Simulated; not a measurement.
# Te4Ho2, r2SCAN: a self-consistent calculation at fixed positions

Program: an electronic-structure code (development build), plane waves with its own PAW datasets. The cell is a slab in vacuum. It was generated, and needn't be a real material.

## Input

Lengths are in Å, energies in eV and positions fractional. Keys for the starting density, mixing and convergence are left out.

```yaml
crystal:
  lattice:
    - [9.857298, 0.0, 0.0]
    - [-0.011483, -4.390259, 0.0]
    - [0.0, 0.0, 19.95580986]
  atoms:
    - { symbol: Te, position: [0.818204, 0.989712, 0.57405888] }
    - { symbol: Te, position: [0.932574, 0.496913, 0.47038132] }
    - { symbol: Te, position: [0.519805, 0.514323, 0.49917694] }
    - { symbol: Te, position: [0.232793, 0.00154, 0.5407201] }
    - { symbol: Ho, position: [0.228444, 0.480782, 0.43139322] }
    - { symbol: Ho, position: [0.713611, 0.980749, 0.42594112] }
kpoints:
  mp_grid: { grid: [2, 4, 1], shift: [0.5, 0.0, 0.0] }
magnetization:
  spin_polarized: false
scf:
  occupations: { method: fermi_dirac }
hamiltonian:
  pseudopotentials: { kind: paw }
  xc: r2scan
efield:
  axis: 3
  dipole_correction: true
basis:
  ecutwfc: 500
```

## Result

- Free energy: -50637.0318 eV per cell, -8439.5053 eV per atom (its zero depends on the PAW datasets)
- Energy extrapolated to zero smearing: -50636.5730 eV per cell
- Valence electrons: 106
- k-points at the start of the run: 4
- Spin: not polarised

Electrons near each atom are the smooth valence density's integral over a sphere (radii in Å: Te 1.40, Ho 1.40). The spheres may overlap, only waves up to 11 Å⁻¹ are summed, and the values aren't ionic charges.

| Atom | Electrons |
|---|---|
| Te 1 | 13.92 |
| Te 2 | 14.07 |
| Te 3 | 14.04 |
| Te 4 | 14.01 |
| Ho 5 | 18.87 |
| Ho 6 | 18.83 |

Long-wave Fourier components of the smooth valence density, as its integral over the cell times exp(-iG·r), in electrons:

| h k l | d, Å | Re | Im |
|---|---|---|---|
| 0 0 1 | 19.956 | -98.0 | -9.68 |
| 0 0 2 | 9.978 | 76.5 | 17.0 |
| 1 0 0 | 9.857 | 4.90 | 6.43 |
| 1 0 1 | 8.838 | -4.73 | -3.45 |
| 1 0 -1 | 8.838 | -3.39 | -6.61 |
| 1 0 2 | 7.012 | 2.49 | -0.97 |
| 1 0 -2 | 7.012 | 1.19 | 3.75 |
| 0 0 3 | 6.652 | -47.5 | -20.6 |
| 1 0 3 | 5.514 | 1.54 | 4.89 |
| 1 0 -3 | 5.514 | 0.72 | 1.13 |
| 0 0 4 | 4.989 | 18.1 | 19.9 |
| 2 0 0 | 4.929 | -31.7 | 1.17 |
| 2 0 1 | 4.785 | 20.3 | 3.84 |
| 2 0 -1 | 4.785 | 34.3 | -6.24 |

This state isn't known to be the ground state.
